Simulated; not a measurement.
# BrI2NLi6, PBE: a self-consistent calculation at fixed positions

Program: an electronic-structure code (development build), plane waves with its own PAW datasets. The cell is strained, with displaced atoms. It was generated, and needn't be a real material.

## Input

Lengths are in Å, energies in eV and positions fractional. Keys for the starting density, mixing and convergence are left out.

```yaml
crystal:
  lattice:
    - [0.134074, 4.687288, 4.494048]
    - [4.614896, -0.012873, 4.640995]
    - [4.603252, 4.82259, -0.001228]
  atoms:
    - { symbol: Br, position: [0.012842, 0.013215, 0.992601] }
    - { symbol: I, position: [0.738648, 0.749838, 0.753764] }
    - { symbol: I, position: [0.260049, 0.232518, 0.224694] }
    - { symbol: "N", position: [0.502562, 0.498087, 0.487703] }
    - { symbol: Li, position: [0.691519, 0.2968, 0.686019] }
    - { symbol: Li, position: [0.677716, 0.324134, 0.315971] }
    - { symbol: Li, position: [0.311883, 0.693139, 0.310036] }
    - { symbol: Li, position: [0.313509, 0.690944, 0.698085] }
    - { symbol: Li, position: [0.694998, 0.686979, 0.308195] }
    - { symbol: Li, position: [0.302178, 0.309316, 0.723901] }
kpoints:
  mp_grid: { grid: [4, 4, 4], shift: [0.5, 0.5, 0.0] }
magnetization:
  spin_polarized: false
scf:
  occupations: { method: fermi_dirac }
  lower_state_search: "off"
hamiltonian:
  pseudopotentials: { kind: paw }
  xc: pbe
basis:
  ecutwfc: 420
```

## Result

- Free energy: -19429.5123 eV per cell, -1942.9512 eV per atom (its zero depends on the PAW datasets)
- Energy extrapolated to zero smearing: -19429.5123 eV per cell
- Valence electrons: 64
- k-points at the start of the run: 32
- Spin: not polarised

Electrons near each atom are the smooth valence density's integral over a sphere (radii in Å: Br 1.40, I 1.40, N 1.02, Li 1.40). The spheres may overlap, only waves up to 11 Å⁻¹ are summed, and the values aren't ionic charges.

| Atom | Electrons |
|---|---|
| Br 1 | 6.10 |
| I 2 | 15.12 |
| I 3 | 15.12 |
| N 4 | 5.07 |
| Li 5 | 3.08 |
| Li 6 | 3.95 |
| Li 7 | 3.29 |
| Li 8 | 3.11 |
| Li 9 | 3.33 |
| Li 10 | 3.25 |

Long-wave Fourier components of the smooth valence density, as its integral over the cell times exp(-iG·r), in electrons:

| h k l | d, Å | Re | Im |
|---|---|---|---|
| 0 1 0 | 5.402 | -3.25 | -0.42 |
| 1 1 1 | 5.383 | -7.61 | -1.11 |
| 0 0 1 | 5.377 | -1.70 | 0.23 |
| 1 0 0 | 5.175 | -6.77 | -0.41 |
| 1 0 1 | 4.758 | -11.5 | -2.33 |
| 1 1 0 | 4.565 | -11.5 | -2.47 |
| 0 1 1 | 4.539 | -10.8 | -2.91 |
| 0 1 -1 | 3.349 | 27.7 | -1.42 |
| 1 1 2 | 3.330 | 27.2 | 4.11 |
| 1 2 1 | 3.272 | 27.1 | 4.32 |
| 2 1 1 | 3.242 | 27.3 | 2.39 |
| 1 -1 0 | 3.241 | 27.2 | -1.29 |
| 1 0 -1 | 3.167 | 26.1 | -2.73 |
| 1 0 2 | 2.885 | -1.63 | -0.51 |

This state isn't known to be the ground state.
